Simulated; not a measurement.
# Bi2Gd6Ni, PBE: a self-consistent calculation at fixed positions

Program: an electronic-structure code (development build), plane waves with its own PAW datasets. The cell is a known structure type with other elements put in, at an estimated volume. It was generated, and needn't be a real material.

## Input

Lengths are in Å, energies in eV and positions fractional. Keys for the starting density, mixing and convergence are left out.

```yaml
crystal:
  lattice:
    - [8.3628505, 0.0, 0.0]
    - [-4.18142475, 7.2424423, 0.0]
    - [0.0, 0.0, 4.23815165]
  atoms:
    - { symbol: Bi, position: [0.6667, 0.3333, 0.5] }
    - { symbol: Bi, position: [0.3333, 0.6667, 0.5] }
    - { symbol: Gd, position: [0.76253, 0.0, 0.5], spin: 7.0 }
    - { symbol: Gd, position: [0.23747, 0.23747, 0.5], spin: 7.0 }
    - { symbol: Gd, position: [0.0, 0.76253, 0.5], spin: 7.0 }
    - { symbol: Gd, position: [0.40123, 0.0, 0.0], spin: 7.0 }
    - { symbol: Gd, position: [0.59877, 0.59877, 0.0], spin: 7.0 }
    - { symbol: Gd, position: [0.0, 0.40123, 0.0], spin: 7.0 }
    - { symbol: Ni, position: [0.0, 0.0, 0.0], spin: 2.0 }
kpoints:
  mp_grid: { grid: [3, 3, 4], shift: [0.0, 0.0, 0.5] }
magnetization:
  spin_polarized: true
scf:
  occupations: { method: methfessel_paxton, width: 0.1068 }
hamiltonian:
  pseudopotentials: { kind: paw }
  xc: pbe
basis:
  ecutwfc: 420
```

## Result

- Free energy: -86631.0360 eV per cell, -9625.6707 eV per atom (its zero depends on the PAW datasets)
- Energy extrapolated to zero smearing: -86631.0458 eV per cell
- Valence electrons: 156
- k-points at the start of the run: 8
- Spin: collinear
- Total spin moment of the cell: about 46.8 μB

Electrons near each atom are the smooth valence density's integral over a sphere (radii in Å: Bi 1.40, Gd 1.40, Ni 1.38). The spheres may overlap, only waves up to 11 Å⁻¹ are summed, and the values aren't ionic charges. The spin moments are the program's own, from other spheres that don't overlap.

| Atom | Electrons | Spin moment, μB |
|---|---|---|
| Bi 1 | 13.04 | -0.04 |
| Bi 2 | 13.04 | -0.04 |
| Gd 3 | 15.74 | 7.20 |
| Gd 4 | 15.74 | 7.20 |
| Gd 5 | 15.74 | 7.20 |
| Gd 6 | 15.68 | 7.34 |
| Gd 7 | 15.68 | 7.34 |
| Gd 8 | 15.68 | 7.34 |
| Ni 9 | 17.52 | 0.03 |

Long-wave Fourier components of the smooth valence density, as its integral over the cell times exp(-iG·r), in electrons:

| h k l | d, Å | Re | Im |
|---|---|---|---|
| 0 1 0 | 7.242 | 12.4 | 0.00 |
| 1 0 0 | 7.242 | 12.4 | 0.00 |
| 1 -1 0 | 7.242 | 12.4 | 0.00 |
| 0 0 1 | 4.238 | -5.67 | 0.00 |
| 1 1 0 | 4.181 | 8.72 | -3.52 |
| 1 -2 0 | 4.181 | 8.72 | -3.52 |
| 2 -1 0 | 4.181 | 8.72 | 3.52 |
| 0 1 1 | 3.658 | 2.92 | 0.00 |
| 0 1 -1 | 3.658 | 2.92 | 0.00 |
| 1 0 1 | 3.658 | 2.92 | 0.00 |
| 1 0 -1 | 3.658 | 2.92 | 0.00 |
| 1 -1 1 | 3.658 | 2.93 | 0.00 |
| 1 -1 -1 | 3.658 | 2.93 | 0.00 |
| 0 2 0 | 3.621 | 13.2 | 0.00 |

This state isn't known to be the ground state.
